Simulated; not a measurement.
# LiTi, a composed functional: a self-consistent calculation at fixed positions

Program: an electronic-structure code (development build), plane waves with its own PAW datasets. The cell is a known structure type with other elements put in, at an estimated volume. It was generated, and needn't be a real material.

## Input

Lengths are in Å, energies in eV and positions fractional. Keys for the starting density, mixing and convergence are left out.

```yaml
crystal:
  lattice:
    - [0.0, 2.368858, 2.368858]
    - [2.368858, 0.0, 2.368858]
    - [2.368858, 2.368858, 0.0]
  atoms:
    - { symbol: Li, position: [0.0, 0.0, 0.0] }
    - { symbol: Ti, position: [0.5, 0.5, 0.5] }
kpoints:
  mp_grid: { grid: [4, 4, 4], shift: [0, 0, 0] }
magnetization:
  spin_polarized: false
scf:
  occupations: { method: methfessel_paxton, width: 0.1972 }
hamiltonian:
  pseudopotentials: { kind: paw }
  xc:
    exchange: pbe
    correlation: pbe
    exx: { coeff: 0.452, omega: 0.333 }
basis:
  ecutwfc: 420
```

## Result

The hybrid ran on the mesh above. Its free energy and density were then corrected to a 7×7×7 mesh, by adding the change that a PBE run showed between the two meshes.

- Free energy: -2700.8655 eV per cell, -1350.4327 eV per atom (its zero depends on the PAW datasets)
- Valence electrons: 15
- k-points at the start of the run: 8
- Spin: not polarised

Electrons near each atom are the smooth valence density's integral over a sphere (radii in Å: Li 1.40, Ti 1.40). The spheres may overlap, only waves up to 11 Å⁻¹ are summed, and the values aren't ionic charges.

| Atom | Electrons |
|---|---|
| Li 1 | 3.66 |
| Ti 2 | 10.68 |

Long-wave Fourier components of the smooth valence density, as its integral over the cell times exp(-iG·r), in electrons:

| h k l | d, Å | Re | Im |
|---|---|---|---|
| 0 0 1 | 2.735 | -4.83 | 0.00 |
| 0 1 0 | 2.735 | -4.83 | 0.00 |
| 1 0 0 | 2.735 | -4.83 | 0.00 |
| 1 1 1 | 2.735 | -4.83 | 0.00 |
| 0 1 1 | 2.369 | 7.21 | 0.00 |
| 1 0 1 | 2.369 | 7.21 | 0.00 |
| 1 1 0 | 2.369 | 7.21 | 0.00 |
| 0 1 -1 | 1.675 | 5.08 | 0.00 |
| 1 0 -1 | 1.675 | 5.08 | 0.00 |
| 1 1 2 | 1.675 | 5.08 | 0.00 |
| 1 -1 0 | 1.675 | 5.08 | 0.00 |
| 1 2 1 | 1.675 | 5.08 | 0.00 |
| 2 1 1 | 1.675 | 5.08 | 0.00 |
| 0 1 2 | 1.429 | -1.52 | 0.00 |

This state isn't known to be the ground state.
